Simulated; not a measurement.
# Bi3, r2SCAN: a self-consistent calculation at fixed positions

Program: an electronic-structure code (development build), plane waves with its own PAW datasets. The cell is a known structure type with other elements put in, at an estimated volume. It was generated, and needn't be a real material.

## Input

Lengths are in Å, energies in eV and positions fractional. Keys for the starting density, mixing and convergence are left out.

```yaml
crystal:
  lattice:
    - [2.187653, 3.789114, 0.0]
    - [-2.187644, 3.789114, 0.0]
    - [0.0, 0.0, 5.81964]
  atoms:
    - { symbol: Bi, position: [0.269, 0.731, 0.16667] }
    - { symbol: Bi, position: [0.0, 0.269, 0.83334] }
    - { symbol: Bi, position: [0.731, 0.0, 0.5] }
kpoints:
  mp_grid: { grid: [5, 5, 3], shift: [0.0, 0.0, 0.0] }
magnetization:
  spin_polarized: false
scf:
  occupations: { method: fermi_dirac, width: 0.1083 }
  lower_state_search: "off"
hamiltonian:
  pseudopotentials: { kind: paw }
  xc: r2scan
basis:
  ecutwfc: 500
```

## Result

- Free energy: -37231.9925 eV per cell, -12410.6642 eV per atom (its zero depends on the PAW datasets)
- Energy extrapolated to zero smearing: -37231.9666 eV per cell
- Valence electrons: 45
- k-points at the start of the run: 12
- Spin: not polarised

Electrons near each atom are the smooth valence density's integral over a sphere (radii in Å: Bi 1.40). The spheres may overlap, only waves up to 11 Å⁻¹ are summed, and the values aren't ionic charges.

| Atom | Electrons |
|---|---|
| Bi 1 | 12.90 |
| Bi 2 | 12.90 |
| Bi 3 | 12.90 |

Long-wave Fourier components of the smooth valence density, as its integral over the cell times exp(-iG·r), in electrons:

| h k l | d, Å | Re | Im |
|---|---|---|---|
| 1 0 0 | 3.789 | 7.40 | 0.00 |
| 0 1 0 | 3.789 | 7.40 | 0.00 |
| 1 1 0 | 3.789 | 7.40 | 0.00 |
| 1 0 1 | 3.175 | -2.50 | -4.32 |
| 1 0 -1 | 3.175 | 11.9 | -20.6 |
| 0 1 1 | 3.175 | 4.99 | 0.00 |
| 0 1 -1 | 3.175 | -23.7 | 0.00 |
| 1 1 1 | 3.175 | 11.9 | -20.6 |
| 1 1 -1 | 3.175 | -2.50 | -4.32 |
| 0 1 2 | 2.308 | 15.8 | 0.00 |
| 0 1 -2 | 2.308 | -3.32 | 0.00 |
| 1 0 2 | 2.308 | -7.92 | 13.7 |
| 1 0 -2 | 2.308 | 1.66 | 2.87 |
| 1 1 2 | 2.308 | 1.66 | 2.87 |

This state isn't known to be the ground state.
